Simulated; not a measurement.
# Se4Cm2, r2SCAN +U: a self-consistent calculation at fixed positions

Program: an electronic-structure code (development build), plane waves with its own PAW datasets. The cell is strained, with displaced atoms. It was generated, and needn't be a real material.

## Input

Lengths are in Å, energies in eV and positions fractional. Keys for the starting density, mixing and convergence are left out.

```yaml
crystal:
  lattice:
    - [4.047973, 0.003721, 0.040836]
    - [0.003721, 4.041412, 0.018555]
    - [0.083437, 0.037911, 8.584095]
  atoms:
    - { symbol: Se, position: [0.004869, 0.992472, 0.002553] }
    - { symbol: Se, position: [0.493309, 0.518945, 0.003108] }
    - { symbol: Se, position: [0.514489, 0.013705, 0.625306] }
    - { symbol: Se, position: [0.985083, 0.500627, 0.365005] }
    - { symbol: Cm, position: [0.503346, 0.003302, 0.272986], spin: 7.0 }
    - { symbol: Cm, position: [0.992586, 0.492651, 0.733693], spin: 7.0 }
kpoints:
  mp_grid: { grid: [5, 5, 2], shift: [0.0, 0.5, 0.0] }
magnetization:
  spin_polarized: true
  magnetic_field: 309.25
scf:
  occupations: { method: fermi_dirac, width: 0.0358 }
hamiltonian:
  pseudopotentials: { kind: paw }
  xc: r2scan
  hubbard:
    projectors: all-electron-ortho-atomic
    sites: [{ species: Cm, l: f, u_eff: 6.86 }]
basis:
  ecutwfc: 500
```

## Result

- Free energy: -54320.9308 eV per cell, -9053.4885 eV per atom (its zero depends on the PAW datasets)
- Energy extrapolated to zero smearing: -54320.9286 eV per cell
- Valence electrons: 100
- k-points at the start of the run: 26
- Spin: collinear
- Total spin moment of the cell: about 14.0 μB

Electrons near each atom are the smooth valence density's integral over a sphere (radii in Å: Se 1.40, Cm 1.40). The spheres may overlap, only waves up to 11 Å⁻¹ are summed, and the values aren't ionic charges. The spin moments are the program's own, from other spheres that don't overlap.

| Atom | Electrons | Spin moment, μB |
|---|---|---|
| Se 1 | 15.02 | -0.04 |
| Se 2 | 15.02 | -0.04 |
| Se 3 | 15.18 | -0.09 |
| Se 4 | 15.20 | -0.09 |
| Cm 5 | 15.24 | 6.88 |
| Cm 6 | 15.23 | 6.88 |

Long-wave Fourier components of the smooth valence density, as its integral over the cell times exp(-iG·r), in electrons:

| h k l | d, Å | Re | Im |
|---|---|---|---|
| 0 0 1 | 8.583 | 5.49 | -1.09 |
| 0 0 2 | 4.291 | -0.13 | 0.00 |
| 1 0 0 | 4.047 | -0.01 | 2.29 |
| 0 1 0 | 4.041 | 0.04 | 0.23 |
| 1 0 1 | 3.689 | 0.79 | 2.18 |
| 0 1 1 | 3.669 | 0.20 | -1.71 |
| 0 1 -1 | 3.644 | -2.02 | 7.28 |
| 1 0 -1 | 3.633 | 1.25 | -7.08 |
| 1 0 2 | 2.974 | -1.50 | 15.6 |
| 0 1 2 | 2.955 | 0.61 | -14.6 |
| 0 1 -2 | 2.929 | 2.49 | 19.2 |
| 1 0 -2 | 2.916 | -1.45 | -18.4 |
| 1 1 0 | 2.862 | -18.0 | -0.18 |
| 0 0 3 | 2.861 | 43.7 | -0.02 |

This state isn't known to be the ground state. An open f shell has many self-consistent states, and a run often ends in a higher one.
